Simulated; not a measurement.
# RbZn4As3, r2SCAN: a self-consistent calculation at fixed positions

Program: an electronic-structure code (development build), plane waves with its own PAW datasets. The cell is strained, with displaced atoms. It was generated, and needn't be a real material.

## Input

Lengths are in Å, energies in eV and positions fractional. Keys for the starting density, mixing and convergence are left out.

```yaml
crystal:
  lattice:
    - [4.037018, -0.205086, 0.11979]
    - [-0.205086, 4.17085, 0.129059]
    - [0.297364, 0.320374, 10.806962]
  atoms:
    - { symbol: Rb, position: [0.026842, 0.00224, 0.517421] }
    - { symbol: Zn, position: [0.026166, 0.518976, 0.150246] }
    - { symbol: Zn, position: [0.471963, 0.997593, 0.162868] }
    - { symbol: Zn, position: [0.005883, 0.582903, 0.834662] }
    - { symbol: Zn, position: [0.484966, 0.059894, 0.831473] }
    - { symbol: As, position: [0.507269, 0.469695, 0.28857] }
    - { symbol: As, position: [0.51449, 0.464197, 0.715765] }
    - { symbol: As, position: [0.012814, 0.011205, 0.015069] }
kpoints:
  mp_grid: { grid: [5, 4, 2], shift: [0.5, 0.5, 0.0] }
magnetization:
  spin_polarized: false
scf:
  occupations: { method: fermi_dirac }
  lower_state_search: "off"
hamiltonian:
  pseudopotentials: { kind: paw }
  xc: r2scan
basis:
  ecutwfc: 500
```

## Result

- Free energy: -31176.1799 eV per cell, -3897.0225 eV per atom (its zero depends on the PAW datasets)
- Energy extrapolated to zero smearing: -31176.1752 eV per cell
- Valence electrons: 102
- k-points at the start of the run: 20
- Spin: not polarised

Electrons near each atom are the smooth valence density's integral over a sphere (radii in Å: Rb 1.40, Zn 1.40, As 1.40). The spheres may overlap, only waves up to 11 Å⁻¹ are summed, and the values aren't ionic charges.

| Atom | Electrons |
|---|---|
| Rb 1 | 7.47 |
| Zn 2 | 11.37 |
| Zn 3 | 11.36 |
| Zn 4 | 11.24 |
| Zn 5 | 11.60 |
| As 6 | 14.18 |
| As 7 | 14.47 |
| As 8 | 14.25 |

Long-wave Fourier components of the smooth valence density, as its integral over the cell times exp(-iG·r), in electrons:

| h k l | d, Å | Re | Im |
|---|---|---|---|
| 0 0 1 | 10.776 | 24.0 | 0.38 |
| 0 0 2 | 5.388 | -22.8 | -4.44 |
| 0 1 0 | 4.149 | -5.30 | -3.32 |
| 1 0 0 | 4.017 | -6.43 | -4.81 |
| 0 1 1 | 3.959 | 11.4 | 1.44 |
| 1 0 1 | 3.842 | 10.2 | -3.01 |
| 0 1 -1 | 3.790 | 10.6 | 2.15 |
| 1 0 -1 | 3.690 | 14.2 | -2.54 |
| 0 0 3 | 3.592 | -15.9 | -5.65 |
| 0 1 2 | 3.396 | 32.5 | -0.42 |
| 1 0 2 | 3.320 | 34.0 | -5.06 |
| 0 1 -2 | 3.188 | 31.4 | 4.98 |
| 1 0 -2 | 3.129 | 36.2 | 2.61 |
| 1 -1 0 | 3.046 | 2.21 | -15.2 |

This state isn't known to be the ground state.
